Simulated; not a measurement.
# Ag2F6Rb2, r2SCAN: a self-consistent calculation at fixed positions

Program: an electronic-structure code (development build), plane waves with its own PAW datasets. The cell matches entry 1509323 of the Crystallography Open Database, at 0.981 times its volume per atom.

## Input

Lengths are in Å, energies in eV and positions fractional. Keys for the starting density, mixing and convergence are left out.

```yaml
crystal:
  lattice:
    - [-3.147533, 3.147533, 4.193399]
    - [3.147533, -3.147533, 4.193399]
    - [3.147533, 3.147533, -4.193399]
  atoms:
    - { symbol: Ag, position: [0.5, 0.0, 0.5] }
    - { symbol: Ag, position: [0.0, 0.5, 0.5] }
    - { symbol: F, position: [0.75, 0.25, 0.5] }
    - { symbol: F, position: [0.25, 0.75, 0.5] }
    - { symbol: Rb, position: [0.25, 0.25, 0.0] }
    - { symbol: Rb, position: [0.75, 0.75, 0.0] }
    - { symbol: F, position: [0.73, 0.23, 0.96] }
    - { symbol: F, position: [0.23, 0.27, 0.5] }
    - { symbol: F, position: [0.27, 0.77, 0.04] }
    - { symbol: F, position: [0.77, 0.73, 0.5] }
kpoints:
  mp_grid: { grid: [4, 4, 4], shift: [0.0, 0.0, 0.0] }
magnetization:
  spin_polarized: false
scf:
  occupations: { method: fermi_dirac }
  lower_state_search: "off"
hamiltonian:
  pseudopotentials: { kind: paw }
  xc: r2scan
basis:
  ecutwfc: 500
```

## Result

- Free energy: -26625.6361 eV per cell, -2662.5636 eV per atom (its zero depends on the PAW datasets)
- Energy extrapolated to zero smearing: -26625.6034 eV per cell
- Valence electrons: 98
- k-points at the start of the run: 13
- Spin: not polarised

Electrons near each atom are the smooth valence density's integral over a sphere (radii in Å: Ag 1.40, F 0.96, Rb 1.40). The spheres may overlap, only waves up to 11 Å⁻¹ are summed, and the values aren't ionic charges.

| Atom | Electrons |
|---|---|
| Ag 1 | 18.11 |
| Ag 2 | 18.11 |
| F 3 | 6.71 |
| F 4 | 6.71 |
| Rb 5 | 7.45 |
| Rb 6 | 7.45 |
| F 7 | 6.70 |
| F 8 | 6.70 |
| F 9 | 6.70 |
| F 10 | 6.70 |

Long-wave Fourier components of the smooth valence density, as its integral over the cell times exp(-iG·r), in electrons:

| h k l | d, Å | Re | Im |
|---|---|---|---|
| 0 0 1 | 4.451 | -31.7 | 0.00 |
| 1 -1 0 | 4.451 | -31.7 | 0.00 |
| 1 1 -1 | 4.193 | 31.1 | 0.00 |
| 1 -1 1 | 3.147 | 24.1 | 0.00 |
| 1 -1 -1 | 3.147 | 24.1 | 0.00 |
| 0 2 -1 | 3.052 | -23.2 | 0.00 |
| 1 1 0 | 3.052 | -23.2 | 0.00 |
| 1 1 -2 | 3.052 | -23.2 | 0.00 |
| 2 0 -1 | 3.052 | -23.2 | 0.00 |
| 0 1 1 | 2.669 | 4.99 | 0.00 |
| 0 1 -2 | 2.669 | -4.99 | 0.00 |
| 1 0 1 | 2.669 | -4.99 | 0.00 |
| 1 0 -2 | 2.669 | 4.99 | 0.00 |
| 1 -2 0 | 2.669 | -4.99 | 0.00 |

This state isn't known to be the ground state.
